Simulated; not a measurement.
# Mg4Ge4O9, r2SCAN: a self-consistent calculation at fixed positions

Program: an electronic-structure code (development build), plane waves with its own PAW datasets. The system is an isolated atom, molecule or cluster in a periodic box.

## Input

Lengths are in Å, energies in eV and positions fractional. Keys for the starting density, mixing and convergence are left out.

```yaml
crystal:
  lattice:
    - [13.830952, 0.0, 0.0]
    - [0.0, 13.830952, 0.0]
    - [0.0, 0.0, 13.830952]
  atoms:
    - { symbol: Mg, position: [0.5, 0.702875445, 0.449793033] }
    - { symbol: Ge, position: [0.5, 0.500000146, 0.299136272] }
    - { symbol: O, position: [0.606594324, 0.50830783, 0.387132131] }
    - { symbol: O, position: [0.439508117, 0.588159591, 0.387132131] }
    - { symbol: Mg, position: [0.324304725, 0.398562332, 0.449793033] }
    - { symbol: O, position: [0.45389756, 0.403532825, 0.387132131] }
    - { symbol: Mg, position: [0.5, 0.5, 0.5] }
    - { symbol: Ge, position: [0.324304725, 0.601437613, 0.625155535] }
    - { symbol: O, position: [0.393405676, 0.694567615, 0.562660902] }
    - { symbol: O, position: [0.560491883, 0.614715854, 0.562660902] }
    - { symbol: O, position: [0.370407165, 0.495029507, 0.562660902] }
    - { symbol: O, position: [0.384796608, 0.310402741, 0.562660902] }
    - { symbol: Mg, position: [0.675695275, 0.398562332, 0.449793033] }
    - { symbol: Ge, position: [0.675695275, 0.601437613, 0.625155535] }
    - { symbol: O, position: [0.721797716, 0.495029507, 0.562660902] }
    - { symbol: Ge, position: [0.5, 0.2971245, 0.625155535] }
    - { symbol: O, position: [0.569100952, 0.390254502, 0.562660902] }
kpoints:
  mp_grid: { grid: [1, 1, 1], shift: [0.0, 0.0, 0.0] }
magnetization:
  spin_polarized: false
scf:
  occupations: { method: fermi_dirac }
  lower_state_search: "off"
hamiltonian:
  pseudopotentials: { kind: paw }
  xc: r2scan
basis:
  ecutwfc: 500
```

## Result

- Free energy: -30029.1083 eV per cell, -1766.4181 eV per atom (its zero depends on the PAW datasets)
- Energy extrapolated to zero smearing: -30028.9151 eV per cell
- Valence electrons: 150
- k-points at the start of the run: 1
- Spin: not polarised

Electrons near each atom are the smooth valence density's integral over a sphere (radii in Å: Mg 1.40, Ge 1.40, O 0.95). The spheres may overlap, only waves up to 11 Å⁻¹ are summed, and the values aren't ionic charges.

| Atom | Electrons |
|---|---|
| Mg 1 | 8.97 |
| Ge 2 | 13.35 |
| O 3 | 5.67 |
| O 4 | 5.67 |
| Mg 5 | 8.97 |
| O 6 | 5.67 |
| Mg 7 | 9.84 |
| Ge 8 | 13.34 |
| O 9 | 5.60 |
| O 10 | 5.70 |
| O 11 | 5.70 |
| O 12 | 5.60 |
| Mg 13 | 8.97 |
| Ge 14 | 13.34 |
| O 15 | 5.60 |
| Ge 16 | 13.34 |
| O 17 | 5.70 |

Long-wave Fourier components of the smooth valence density, as its integral over the cell times exp(-iG·r), in electrons:

| h k l | d, Å | Re | Im |
|---|---|---|---|
| 0 0 1 | 13.831 | -117 | 9.62 |
| 0 1 0 | 13.831 | -109 | 1.00 |
| 1 0 0 | 13.831 | -109 | -1.77 |
| 0 1 1 | 9.780 | 81.0 | 0.85 |
| 0 1 -1 | 9.780 | 86.4 | -1.12 |
| 1 0 1 | 9.780 | 84.1 | 2.56 |
| 1 0 -1 | 9.780 | 83.3 | 0.60 |
| 1 1 0 | 9.780 | 76.8 | -1.32 |
| 1 -1 0 | 9.780 | 76.8 | -4.84 |
| 1 1 1 | 7.985 | -61.4 | -6.42 |
| 1 1 -1 | 7.985 | -53.2 | 11.4 |
| 1 -1 1 | 7.985 | -52.0 | -5.94 |
| 1 -1 -1 | 7.985 | -62.7 | 11.9 |
| 0 0 2 | 6.915 | 47.3 | -23.2 |

This state isn't known to be the ground state.
